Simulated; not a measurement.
# Ba2F12Cr2, PBE +U: a self-consistent calculation at fixed positions

Program: an electronic-structure code (development build), plane waves with its own PAW datasets. The cell matches entry 1525278 of the Crystallography Open Database, at 1.016 times its volume per atom.

## Input

Lengths are in Å, energies in eV and positions fractional. Keys for the starting density, mixing and convergence are left out.

```yaml
crystal:
  lattice:
    - [0.0, 4.25362009, 4.78364109]
    - [-3.68374547, -2.12681005, 4.78364109]
    - [3.68374547, -2.12681005, 4.78364109]
  atoms:
    - { symbol: Ba, position: [0.25, 0.25, 0.25] }
    - { symbol: Ba, position: [0.75, 0.75, 0.75] }
    - { symbol: F, position: [0.4485, 0.4485, 0.8115] }
    - { symbol: F, position: [0.9485, 0.9485, 0.3115] }
    - { symbol: F, position: [0.3115, 0.9485, 0.9485] }
    - { symbol: F, position: [0.8115, 0.4485, 0.4485] }
    - { symbol: F, position: [0.4485, 0.8115, 0.4485] }
    - { symbol: F, position: [0.9485, 0.3115, 0.9485] }
    - { symbol: F, position: [0.0515, 0.0515, 0.6885] }
    - { symbol: F, position: [0.5515, 0.5515, 0.1885] }
    - { symbol: F, position: [0.0515, 0.6885, 0.0515] }
    - { symbol: F, position: [0.5515, 0.1885, 0.5515] }
    - { symbol: F, position: [0.1885, 0.5515, 0.5515] }
    - { symbol: F, position: [0.6885, 0.0515, 0.0515] }
    - { symbol: Cr, position: [0.0, 0.0, 0.0] }
    - { symbol: Cr, position: [0.5, 0.5, 0.5] }
kpoints:
  mp_grid: { grid: [3, 3, 3], shift: [0.5, 0.5, 0.5] }
magnetization:
  spin_polarized: true
scf:
  occupations: { method: fermi_dirac }
hamiltonian:
  pseudopotentials: { kind: paw }
  xc: pbe
  hubbard:
    projectors: all-electron-ortho-atomic
    sites: [{ species: Cr, l: d, u_eff: 3.92 }]
basis:
  ecutwfc: 420
```

## Result

- Free energy: -28364.3681 eV per cell, -1772.7730 eV per atom (its zero depends on the PAW datasets)
- Energy extrapolated to zero smearing: -28364.3671 eV per cell
- Valence electrons: 132
- k-points at the start of the run: 14 (the crystal's symmetry wasn't imposed)
- Spin: collinear
- Total spin moment of the cell: about 4.0 μB

Electrons near each atom are the smooth valence density's integral over a sphere (radii in Å: Ba 1.40, F 0.96, Cr 1.40). The spheres may overlap, only waves up to 11 Å⁻¹ are summed, and the values aren't ionic charges. The spin moments are the program's own, from other spheres that don't overlap.

| Atom | Electrons | Spin moment, μB |
|---|---|---|
| Ba 1 | 7.30 | 0.00 |
| Ba 2 | 7.30 | 0.00 |
| F 3 | 6.72 | -0.01 |
| F 4 | 6.72 | -0.01 |
| F 5 | 6.73 | 0.01 |
| F 6 | 6.73 | 0.01 |
| F 7 | 6.72 | -0.01 |
| F 8 | 6.72 | -0.01 |
| F 9 | 6.72 | -0.01 |
| F 10 | 6.72 | -0.01 |
| F 11 | 6.72 | -0.01 |
| F 12 | 6.72 | -0.01 |
| F 13 | 6.73 | 0.01 |
| F 14 | 6.73 | 0.01 |
| Cr 15 | 15.04 | 1.66 |
| Cr 16 | 15.04 | 1.66 |

Long-wave Fourier components of the smooth valence density, as its integral over the cell times exp(-iG·r), in electrons:

| h k l | d, Å | Re | Im |
|---|---|---|---|
| 1 0 1 | 4.768 | 27.6 | 0.00 |
| 1 1 0 | 4.768 | 27.6 | 0.00 |
| 0 1 1 | 4.768 | 27.7 | 0.00 |
| 0 1 -1 | 3.684 | 22.3 | 0.00 |
| 1 0 -1 | 3.684 | 22.3 | 0.00 |
| 1 -1 0 | 3.684 | 22.3 | 0.00 |
| 1 1 2 | 3.127 | 28.5 | 0.00 |
| 1 2 1 | 3.127 | 28.5 | 0.00 |
| 2 1 1 | 3.127 | 28.3 | 0.00 |
| 0 0 2 | 2.915 | 30.2 | 0.00 |
| 0 2 0 | 2.915 | 30.2 | 0.00 |
| 2 0 0 | 2.915 | 30.1 | 0.00 |
| 2 2 2 | 2.392 | -37.9 | 0.00 |
| 2 0 2 | 2.384 | -12.9 | 0.00 |

This state isn't known to be the ground state.
